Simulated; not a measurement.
# S8Nb4Na4, PBEsol: a self-consistent calculation at fixed positions

Program: an electronic-structure code (development build), plane waves with its own PAW datasets. The cell is a slab in vacuum. It was generated, and needn't be a real material.

## Input

Lengths are in Å, energies in eV and positions fractional. Keys for the starting density, mixing and convergence are left out.

```yaml
crystal:
  lattice:
    - [3.358075, 0.0, 0.0]
    - [0.788647, -14.215353, 0.0]
    - [0.0, 0.0, 18.28636]
  atoms:
    - { symbol: S, position: [0.788096, 0.146845, 0.129682] }
    - { symbol: S, position: [0.257485, 0.15352, 0.279112] }
    - { symbol: S, position: [0.758077, 0.640828, 0.018202] }
    - { symbol: S, position: [0.24584, 0.639793, 0.176469] }
    - { symbol: S, position: [0.743855, 0.344874, 0.126534] }
    - { symbol: S, position: [0.226175, 0.358387, 0.289384] }
    - { symbol: S, position: [0.774024, 0.867314, 0.026908] }
    - { symbol: S, position: [0.256138, 0.854512, 0.192856] }
    - { symbol: Nb, position: [0.242364, 0.246908, 0.081142] }
    - { symbol: Nb, position: [0.771237, 0.250259, 0.22371] }
    - { symbol: Nb, position: [0.22529, 0.753629, 0.083361] }
    - { symbol: Nb, position: [0.685762, 0.73541, 0.234409] }
    - { symbol: Na, position: [0.284064, 0.011509, 0.081694] }
    - { symbol: Na, position: [0.72598, 0.978389, 0.225485] }
    - { symbol: Na, position: [0.247804, 0.493924, 0.073307] }
    - { symbol: Na, position: [0.803369, 0.489434, 0.24571] }
kpoints:
  mp_grid: { grid: [5, 2, 1], shift: [0.5, 0.5, 0.0] }
magnetization:
  spin_polarized: false
scf:
  occupations: { method: fermi_dirac, width: 0.1001 }
  lower_state_search: "off"
hamiltonian:
  pseudopotentials: { kind: paw }
  xc: pbesol
total_charge: 2
basis:
  ecutwfc: 420
```

## Result

- Free energy: -30971.4582 eV per cell, -1935.7161 eV per atom (its zero depends on the PAW datasets)
- Energy extrapolated to zero smearing: -30971.3169 eV per cell
- Valence electrons: 134
- k-points at the start of the run: 5
- Spin: not polarised

Electrons near each atom are the smooth valence density's integral over a sphere (radii in Å: S 1.32, Nb 1.40, Na 1.40). The spheres may overlap, only waves up to 11 Å⁻¹ are summed, and the values aren't ionic charges.

| Atom | Electrons |
|---|---|
| S 1 | 5.76 |
| S 2 | 5.34 |
| S 3 | 5.15 |
| S 4 | 5.61 |
| S 5 | 5.81 |
| S 6 | 5.24 |
| S 7 | 5.23 |
| S 8 | 5.57 |
| Nb 9 | 11.66 |
| Nb 10 | 11.79 |
| Nb 11 | 11.34 |
| Nb 12 | 11.45 |
| Na 13 | 8.33 |
| Na 14 | 8.37 |
| Na 15 | 8.27 |
| Na 16 | 8.37 |

Long-wave Fourier components of the smooth valence density, as its integral over the cell times exp(-iG·r), in electrons:

| h k l | d, Å | Re | Im |
|---|---|---|---|
| 0 0 1 | 18.286 | 64.0 | -95.1 |
| 0 1 0 | 14.215 | -0.73 | -1.27 |
| 0 1 1 | 11.223 | -4.65 | 6.73 |
| 0 1 -1 | 11.223 | 7.40 | 5.78 |
| 0 0 2 | 9.143 | -25.4 | -61.8 |
| 0 1 2 | 7.690 | 2.19 | 5.51 |
| 0 1 -2 | 7.690 | -0.78 | 12.1 |
| 0 2 0 | 7.108 | -22.4 | 0.93 |
| 0 2 1 | 6.625 | -8.89 | 15.5 |
| 0 2 -1 | 6.625 | -11.8 | -17.7 |
| 0 0 3 | 6.096 | -13.3 | -2.27 |
| 0 2 2 | 5.612 | 4.65 | 9.59 |
| 0 2 -2 | 5.612 | 6.87 | -13.7 |
| 0 1 3 | 5.602 | -4.86 | -0.10 |

This state isn't known to be the ground state.
